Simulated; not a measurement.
# O2Br3Li7, r2SCAN: a self-consistent calculation at fixed positions

Program: an electronic-structure code (development build), plane waves with its own PAW datasets. The cell is strained, with displaced atoms. It was generated, and needn't be a real material.

## Input

Lengths are in Å, energies in eV and positions fractional. Keys for the starting density, mixing and convergence are left out.

```yaml
crystal:
  lattice:
    - [0.007334, 4.301899, -0.002331]
    - [3.886184, 0.007334, -0.060001]
    - [2.10743, 2.160859, -10.683171]
  atoms:
    - { symbol: O, position: [0.140504, 0.10569, 0.817909] }
    - { symbol: O, position: [0.887165, 0.830263, 0.175561] }
    - { symbol: Br, position: [0.277931, 0.34273, 0.371786] }
    - { symbol: Br, position: [0.700552, 0.594502, 0.623151] }
    - { symbol: Li, position: [0.626495, 0.088684, 0.804351] }
    - { symbol: Li, position: [0.094367, 0.62867, 0.815236] }
    - { symbol: Li, position: [0.423124, 0.919686, 0.189638] }
    - { symbol: Li, position: [0.865486, 0.422088, 0.18934] }
    - { symbol: Li, position: [0.080602, 0.035104, 0.985433] }
    - { symbol: Br, position: [0.464261, 0.438236, 0.007967] }
    - { symbol: Li, position: [0.172942, 0.195632, 0.612098] }
    - { symbol: Li, position: [0.849032, 0.802478, 0.36979] }
kpoints:
  mp_grid: { grid: [4, 5, 2], shift: [0.0, 0.0, 0.5] }
magnetization:
  spin_polarized: false
scf:
  occupations: { method: gaussian, width: 0.0254 }
  lower_state_search: "off"
hamiltonian:
  pseudopotentials: { kind: paw }
  xc: r2scan
basis:
  ecutwfc: 500
```

## Result

- Free energy: -10966.7723 eV per cell, -913.8977 eV per atom (its zero depends on the PAW datasets)
- Energy extrapolated to zero smearing: -10966.7723 eV per cell
- Valence electrons: 54
- k-points at the start of the run: 20
- Spin: not polarised

Electrons near each atom are the smooth valence density's integral over a sphere (radii in Å: O 0.95, Br 1.40, Li 1.40). The spheres may overlap, only waves up to 11 Å⁻¹ are summed, and the values aren't ionic charges.

| Atom | Electrons |
|---|---|
| O 1 | 5.69 |
| O 2 | 5.71 |
| Br 3 | 6.18 |
| Br 4 | 6.18 |
| Li 5 | 2.85 |
| Li 6 | 3.20 |
| Li 7 | 2.91 |
| Li 8 | 4.19 |
| Li 9 | 3.53 |
| Br 10 | 6.19 |
| Li 11 | 2.66 |
| Li 12 | 2.69 |

Long-wave Fourier components of the smooth valence density, as its integral over the cell times exp(-iG·r), in electrons:

| h k l | d, Å | Re | Im |
|---|---|---|---|
| 0 0 1 | 10.648 | 5.47 | -0.35 |
| 0 0 2 | 5.324 | -6.35 | -0.47 |
| 1 0 1 | 4.218 | 4.37 | -1.87 |
| 1 0 0 | 4.216 | 5.08 | -2.10 |
| 0 1 1 | 3.842 | 9.67 | 1.32 |
| 0 1 0 | 3.801 | 0.97 | -1.35 |
| 1 0 2 | 3.681 | 4.25 | -0.74 |
| 1 0 -1 | 3.677 | -3.03 | -1.37 |
| 0 0 3 | 3.549 | -3.70 | 0.04 |
| 0 1 2 | 3.453 | 1.08 | -0.04 |
| 0 1 -1 | 3.365 | -1.59 | -1.50 |
| 1 0 3 | 3.028 | -10.4 | -1.31 |
| 1 0 -2 | 3.025 | -13.4 | -3.06 |
| 0 1 3 | 2.915 | -10.2 | -4.06 |

This state isn't known to be the ground state.
